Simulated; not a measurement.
# Cd2Ag2S2, r2SCAN: a self-consistent calculation at fixed positions

Program: an electronic-structure code (development build), plane waves with its own PAW datasets. The cell is a known structure type with other elements put in, then strained and with its atoms displaced. It was generated, and needn't be a real material.

## Input

Lengths are in Å, energies in eV and positions fractional. Keys for the starting density, mixing and convergence are left out.

```yaml
crystal:
  lattice:
    - [2.136309, 3.489118, 0.009926]
    - [2.154673, -3.500383, 0.023141]
    - [-0.064903, 0.015911, -8.46051]
  atoms:
    - { symbol: Cd, position: [0.435688, 0.547648, 0.731001] }
    - { symbol: Cd, position: [0.575462, 0.441582, 0.254172] }
    - { symbol: Ag, position: [0.964094, 0.029192, 0.486666] }
    - { symbol: Ag, position: [0.037734, 0.050384, 0.983884] }
    - { symbol: S, position: [0.738077, 0.138787, 0.763386] }
    - { symbol: S, position: [0.232856, 0.782828, 0.254611] }
kpoints:
  mp_grid: { grid: [5, 5, 2], shift: [0.5, 0.0, 0.5] }
magnetization:
  spin_polarized: false
scf:
  occupations: { method: fermi_dirac, width: 0.0617 }
  lower_state_search: "off"
hamiltonian:
  pseudopotentials: { kind: paw }
  xc: r2scan
basis:
  ecutwfc: 500
```

## Result

- Free energy: -33554.6148 eV per cell, -5592.4358 eV per atom (its zero depends on the PAW datasets)
- Energy extrapolated to zero smearing: -33554.6002 eV per cell
- Valence electrons: 90
- k-points at the start of the run: 25
- Spin: not polarised

Electrons near each atom are the smooth valence density's integral over a sphere (radii in Å: Cd 1.40, Ag 1.40, S 1.32). The spheres may overlap, only waves up to 11 Å⁻¹ are summed, and the values aren't ionic charges.

| Atom | Electrons |
|---|---|
| Cd 1 | 18.98 |
| Cd 2 | 18.92 |
| Ag 3 | 18.00 |
| Ag 4 | 18.05 |
| S 5 | 5.63 |
| S 6 | 5.47 |

Long-wave Fourier components of the smooth valence density, as its integral over the cell times exp(-iG·r), in electrons:

| h k l | d, Å | Re | Im |
|---|---|---|---|
| 0 0 1 | 8.460 | -2.49 | 0.16 |
| 0 0 2 | 4.230 | -9.37 | 3.54 |
| 0 1 0 | 3.665 | 2.07 | -7.31 |
| 1 0 0 | 3.648 | 0.60 | 0.74 |
| 1 -1 0 | 3.495 | 41.9 | 6.12 |
| 0 1 -1 | 3.382 | 5.38 | -3.79 |
| 1 0 -1 | 3.364 | -4.67 | -4.66 |
| 0 1 1 | 3.345 | -2.00 | -1.05 |
| 1 0 1 | 3.336 | 8.35 | -6.01 |
| 1 -1 1 | 3.234 | -22.5 | -2.83 |
| 1 -1 -1 | 3.226 | 21.1 | -6.88 |
| 0 0 3 | 2.820 | 4.93 | 1.47 |
| 0 1 -2 | 2.791 | 42.1 | -12.2 |
| 1 0 -2 | 2.778 | 47.0 | -7.51 |

This state isn't known to be the ground state.
